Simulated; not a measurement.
# Si2, a composed functional: a self-consistent calculation at fixed positions

Program: an electronic-structure code (development build), plane waves with its own PAW datasets. The system is an isolated atom, molecule or cluster in a periodic box.

## Input

Lengths are in Å, energies in eV and positions fractional. Keys for the starting density, mixing and convergence are left out.

```yaml
crystal:
  lattice:
    - [11.067276, 0.0, 0.0]
    - [0.0, 9.082924, 0.0]
    - [0.0, 0.0, 13.201002]
  atoms:
    - { symbol: Si, position: [0.633448, 0.908473, 0.194801] }
    - { symbol: Si, position: [0.50171, 0.835723, 0.360239] }
kpoints:
  mp_grid: { grid: [1, 1, 1], shift: [0.0, 0.0, 0.0] }
magnetization:
  spin_polarized: false
scf:
  occupations: { method: fermi_dirac }
  lower_state_search: "off"
hamiltonian:
  pseudopotentials: { kind: paw }
  xc: { exchange: { b88: 0.1, slater: 0.9 }, correlation: vwn5 }
basis:
  ecutwfc: 420
```

## Result

- Free energy: -1219.2104 eV per cell, -609.6052 eV per atom (its zero depends on the PAW datasets)
- Energy extrapolated to zero smearing: -1219.0545 eV per cell
- Valence electrons: 8
- k-points at the start of the run: 1
- Spin: not polarised

Electrons near each atom are the smooth valence density's integral over a sphere (radii in Å: Si 1.40). The spheres may overlap, only waves up to 11 Å⁻¹ are summed, and the values aren't ionic charges.

| Atom | Electrons |
|---|---|
| Si 1 | 2.64 |
| Si 2 | 2.64 |

Long-wave Fourier components of the smooth valence density, as its integral over the cell times exp(-iG·r), in electrons:

| h k l | d, Å | Re | Im |
|---|---|---|---|
| 0 0 1 | 13.201 | -1.11 | -6.34 |
| 1 0 0 | 11.067 | -6.01 | 2.71 |
| 0 1 0 | 9.083 | 4.65 | 4.82 |
| 1 0 1 | 8.481 | 3.76 | 5.53 |
| 1 0 -1 | 8.481 | -0.98 | -3.83 |
| 0 1 1 | 7.483 | 3.62 | -4.95 |
| 0 1 -1 | 7.483 | -3.86 | 2.61 |
| 1 1 0 | 7.021 | -4.60 | -1.83 |
| 1 -1 0 | 7.021 | -2.06 | 5.76 |
| 0 0 2 | 6.601 | -2.83 | 1.02 |
| 1 1 1 | 6.199 | -1.18 | 5.65 |
| 1 1 -1 | 6.199 | 1.19 | -1.94 |
| 1 -1 1 | 6.199 | 5.40 | 0.93 |
| 1 -1 -1 | 6.199 | -3.81 | -2.16 |

This state isn't known to be the ground state.
